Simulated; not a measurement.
# Ga4Cr2S4Li2, PBE: a self-consistent calculation at fixed positions

Program: an electronic-structure code (development build), plane waves with its own PAW datasets. The cell is a stack of two films. It was generated, and needn't be a real material.

## Input

Lengths are in Å, energies in eV and positions fractional. Keys for the starting density, mixing and convergence are left out.

```yaml
crystal:
  lattice:
    - [3.85797, -0.000648, 0.027562]
    - [1.314166, -2.800245, 0.014996]
    - [0.136578, -0.038236, 19.386403]
  atoms:
    - { symbol: Ga, position: [0.1948, 0.971252, 0.043716] }
    - { symbol: Ga, position: [0.28792, 0.049673, 0.230311] }
    - { symbol: Ga, position: [0.791813, 0.70647, 0.129748] }
    - { symbol: Ga, position: [0.725007, 0.817666, 0.31484] }
    - { symbol: Cr, position: [0.510382, 0.180316, 0.480435] }
    - { symbol: Cr, position: [0.447981, 0.221375, 0.779476] }
    - { symbol: S, position: [0.777836, 0.519953, 0.561993] }
    - { symbol: S, position: [0.81375, 0.517739, 0.85297] }
    - { symbol: S, position: [0.120688, 0.786256, 0.417554] }
    - { symbol: S, position: [0.094759, 0.925127, 0.72322] }
    - { symbol: Li, position: [0.435007, 0.131582, 0.631783] }
    - { symbol: Li, position: [0.471986, 0.258618, 0.923621] }
kpoints:
  mp_grid: { grid: [5, 6, 1], shift: [0.5, 0.5, 0.5] }
magnetization:
  spin_polarized: false
scf:
  occupations: { method: fermi_dirac }
  lower_state_search: "off"
hamiltonian:
  pseudopotentials: { kind: paw }
  xc: pbe
basis:
  ecutwfc: 420
```

## Result

- Free energy: -25908.2280 eV per cell, -2159.0190 eV per atom (its zero depends on the PAW datasets)
- Energy extrapolated to zero smearing: -25908.0472 eV per cell
- Valence electrons: 110
- k-points at the start of the run: 15
- Spin: not polarised

Electrons near each atom are the smooth valence density's integral over a sphere (radii in Å: Ga 1.40, Cr 1.40, S 1.32, Li 1.40). The spheres may overlap, only waves up to 11 Å⁻¹ are summed, and the values aren't ionic charges.

| Atom | Electrons |
|---|---|
| Ga 1 | 11.85 |
| Ga 2 | 12.03 |
| Ga 3 | 11.96 |
| Ga 4 | 11.95 |
| Cr 5 | 13.42 |
| Cr 6 | 13.55 |
| S 7 | 5.37 |
| S 8 | 5.38 |
| S 9 | 5.44 |
| S 10 | 5.49 |
| Li 11 | 2.98 |
| Li 12 | 2.83 |

Long-wave Fourier components of the smooth valence density, as its integral over the cell times exp(-iG·r), in electrons:

| h k l | d, Å | Re | Im |
|---|---|---|---|
| 0 0 1 | 19.385 | -0.88 | -12.1 |
| 0 0 2 | 9.692 | -8.83 | -0.96 |
| 0 0 3 | 6.462 | -14.7 | -15.3 |
| 0 0 4 | 4.846 | 16.7 | -14.2 |
| 0 0 5 | 3.877 | -6.49 | -5.40 |
| 1 0 0 | 3.492 | -14.8 | -1.18 |
| 1 0 1 | 3.443 | 15.7 | -14.1 |
| 1 0 -1 | 3.430 | 5.84 | -0.43 |
| 1 0 2 | 3.297 | -0.60 | -8.62 |
| 1 0 -2 | 3.274 | 6.32 | 8.20 |
| 0 0 6 | 3.231 | -1.72 | 10.7 |
| 1 0 3 | 3.087 | 7.84 | -6.13 |
| 1 0 -3 | 3.058 | 15.2 | -3.39 |
| 1 1 0 | 2.856 | -24.6 | 2.50 |

This state isn't known to be the ground state.
